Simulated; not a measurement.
# Ni2MnSn, LDA: a self-consistent calculation at fixed positions

Program: an electronic-structure code (development build), plane waves with its own PAW datasets. The cell is a known structure type with other elements put in, then strained and with its atoms displaced. It was generated, and needn't be a real material.

## Input

Lengths are in Å, energies in eV and positions fractional. Keys for the starting density, mixing and convergence are left out.

```yaml
crystal:
  lattice:
    - [0.007815, 3.019835, 3.032132]
    - [2.978015, 0.023425, 3.016522]
    - [3.004473, 3.030683, -0.003033]
  atoms:
    - { symbol: Ni, position: [0.20866, 0.252347, 0.277508] }
    - { symbol: Ni, position: [0.758866, 0.740479, 0.7454] }
    - { symbol: Mn, position: [0.008775, 0.021752, 0.990572] }
    - { symbol: Sn, position: [0.491979, 0.492746, 0.502257] }
kpoints:
  mp_grid: { grid: [5, 5, 5], shift: [0.0, 0.5, 0.0] }
magnetization:
  spin_polarized: false
scf:
  occupations: { method: cold, width: 0.034 }
  lower_state_search: "off"
hamiltonian:
  pseudopotentials: { kind: paw }
  xc: lda
basis:
  ecutwfc: 420
```

## Result

- Free energy: -21266.5953 eV per cell, -5316.6488 eV per atom (its zero depends on the PAW datasets)
- Energy extrapolated to zero smearing: -21266.5950 eV per cell
- Valence electrons: 65
- k-points at the start of the run: 63
- Spin: not polarised

Electrons near each atom are the smooth valence density's integral over a sphere (radii in Å: Ni 1.38, Mn 1.40, Sn 1.40). The spheres may overlap, only waves up to 11 Å⁻¹ are summed, and the values aren't ionic charges.

| Atom | Electrons |
|---|---|
| Ni 1 | 17.86 |
| Ni 2 | 17.85 |
| Mn 3 | 14.56 |
| Sn 4 | 12.62 |

Long-wave Fourier components of the smooth valence density, as its integral over the cell times exp(-iG·r), in electrons:

| h k l | d, Å | Re | Im |
|---|---|---|---|
| 0 0 1 | 3.490 | -0.80 | 1.02 |
| 1 1 1 | 3.485 | 1.51 | -2.29 |
| 1 0 0 | 3.473 | 6.70 | -0.62 |
| 0 1 0 | 3.449 | 0.98 | -1.98 |
| 1 1 0 | 3.026 | -8.55 | -4.63 |
| 1 0 1 | 3.013 | -8.67 | -0.48 |
| 0 1 1 | 2.987 | -8.47 | 0.79 |
| 2 1 1 | 2.140 | 34.9 | 2.61 |
| 1 1 2 | 2.134 | 35.5 | -0.63 |
| 1 0 -1 | 2.132 | 34.5 | 3.15 |
| 0 1 -1 | 2.131 | 35.3 | 0.87 |
| 1 2 1 | 2.119 | 35.0 | 0.26 |
| 1 -1 0 | 2.109 | 34.8 | 2.37 |
| 2 1 0 | 1.825 | -3.14 | -3.53 |

This state isn't known to be the ground state.
